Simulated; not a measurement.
# ScPd3, PBE with spin-orbit coupling: a self-consistent calculation at fixed positions

Program: an electronic-structure code (development build), plane waves with its own PAW datasets. The cell is a known structure type with other elements put in, at an estimated volume. It was generated, and needn't be a real material.

## Input

Lengths are in Å, energies in eV and positions fractional. Keys for the starting density, mixing and convergence are left out.

```yaml
crystal:
  lattice:
    - [3.90337836, 0.0, 0.0]
    - [0.0, 3.90337836, 0.0]
    - [0.0, 0.0, 3.90337836]
  atoms:
    - { symbol: Sc, position: [0.0, 0.0, 0.0] }
    - { symbol: Pd, position: [0.0, 0.5, 0.5], spin: 1, spin_axis: [0.0, 0.0, 1.0] }
    - { symbol: Pd, position: [0.5, 0.0, 0.5], spin: 1, spin_axis: [0.0, 0.0, 1.0] }
    - { symbol: Pd, position: [0.5, 0.5, 0.0], spin: 1, spin_axis: [0.0, 0.0, 1.0] }
kpoints:
  mp_grid: { grid: [5, 5, 5], shift: [0.0, 0.0, 0.0] }
magnetization:
  noncollinear: true
  spin_orbit: true
scf:
  occupations: { method: fermi_dirac }
hamiltonian:
  pseudopotentials: { kind: paw_fr }
  xc: pbe
basis:
  ecutwfc: 420
```

## Result

- Free energy: -23063.8764 eV per cell, -5765.9691 eV per atom (its zero depends on the PAW datasets)
- Energy extrapolated to zero smearing: -23063.8368 eV per cell
- Valence electrons: 65
- k-points at the start of the run: 18
- Spin: spinor wavefunctions, with every site's spin moment under 0.01 μB

Electrons near each atom are the smooth valence density's integral over a sphere (radii in Å: Sc 1.40, Pd 1.40). The spheres may overlap, only waves up to 11 Å⁻¹ are summed, and the values aren't ionic charges.

| Atom | Electrons |
|---|---|
| Sc 1 | 9.83 |
| Pd 2 | 17.50 |
| Pd 3 | 17.50 |
| Pd 4 | 17.50 |

Long-wave Fourier components of the smooth valence density, as its integral over the cell times exp(-iG·r), in electrons:

| h k l | d, Å | Re | Im |
|---|---|---|---|
| 0 0 1 | 3.903 | -6.14 | 0.00 |
| 0 1 0 | 3.903 | -6.14 | 0.00 |
| 1 0 0 | 3.903 | -6.14 | 0.00 |
| 0 1 1 | 2.760 | -4.99 | 0.00 |
| 0 1 -1 | 2.760 | -4.99 | 0.00 |
| 1 0 1 | 2.760 | -4.99 | 0.00 |
| 1 0 -1 | 2.760 | -4.99 | 0.00 |
| 1 1 0 | 2.760 | -4.99 | 0.00 |
| 1 -1 0 | 2.760 | -4.99 | 0.00 |
| 1 1 1 | 2.254 | 30.8 | 0.00 |
| 1 1 -1 | 2.254 | 30.8 | 0.00 |
| 1 -1 1 | 2.254 | 30.8 | 0.00 |
| 1 -1 -1 | 2.254 | 30.8 | 0.00 |
| 0 0 2 | 1.952 | 25.2 | 0.00 |

This state isn't known to be the ground state.
